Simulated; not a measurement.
# RbScS2, r2SCAN: a self-consistent calculation at fixed positions

Program: an electronic-structure code (development build), plane waves with its own PAW datasets. The cell matches entry 2020008 of the Crystallography Open Database, at 0.989 times its volume per atom.

## Input

Lengths are in Å, energies in eV and positions fractional. Keys for the starting density, mixing and convergence are left out.

```yaml
crystal:
  lattice:
    - [1.907809, 3.304422, 0.0]
    - [-1.907809, 3.304422, 0.0]
    - [0.0, -2.202945, 7.523839]
  atoms:
    - { symbol: Rb, position: [0.0, 0.0, 0.0] }
    - { symbol: Sc, position: [0.5, 0.5, 0.5] }
    - { symbol: S, position: [0.22811, 0.22811, 0.68433] }
    - { symbol: S, position: [0.77189, 0.77189, 0.31567] }
kpoints:
  mp_grid: { grid: [6, 6, 3], shift: [0.0, 0.0, 0.0] }
magnetization:
  spin_polarized: false
scf:
  occupations: { method: fermi_dirac }
  lower_state_search: "off"
hamiltonian:
  pseudopotentials: { kind: paw }
  xc: r2scan
basis:
  ecutwfc: 500
```

## Result

- Free energy: -7238.2021 eV per cell, -1809.5505 eV per atom (its zero depends on the PAW datasets)
- Energy extrapolated to zero smearing: -7238.2021 eV per cell
- Valence electrons: 32
- k-points at the start of the run: 34
- Spin: not polarised

Electrons near each atom are the smooth valence density's integral over a sphere (radii in Å: Rb 1.40, Sc 1.40, S 1.32). The spheres may overlap, only waves up to 11 Å⁻¹ are summed, and the values aren't ionic charges.

| Atom | Electrons |
|---|---|
| Rb 1 | 7.50 |
| Sc 2 | 9.48 |
| S 3 | 5.44 |
| S 4 | 5.44 |

Long-wave Fourier components of the smooth valence density, as its integral over the cell times exp(-iG·r), in electrons:

| h k l | d, Å | Re | Im |
|---|---|---|---|
| 0 0 1 | 7.524 | -6.41 | 0.00 |
| 0 0 2 | 3.762 | 7.54 | 0.00 |
| 0 1 0 | 3.270 | -1.16 | 0.00 |
| 1 1 -1 | 3.270 | -1.16 | 0.00 |
| 1 0 0 | 3.270 | -1.16 | 0.00 |
| 0 1 -1 | 3.171 | 5.29 | 0.00 |
| 1 1 0 | 3.171 | 5.29 | 0.00 |
| 1 0 -1 | 3.171 | 5.29 | 0.00 |
| 0 1 1 | 2.852 | 14.1 | 0.00 |
| 1 1 -2 | 2.852 | 14.1 | 0.00 |
| 1 0 1 | 2.852 | 14.1 | 0.00 |
| 0 1 -2 | 2.666 | 0.58 | 0.00 |
| 1 1 1 | 2.666 | 0.58 | 0.00 |
| 1 0 -2 | 2.666 | 0.58 | 0.00 |

This state isn't known to be the ground state.
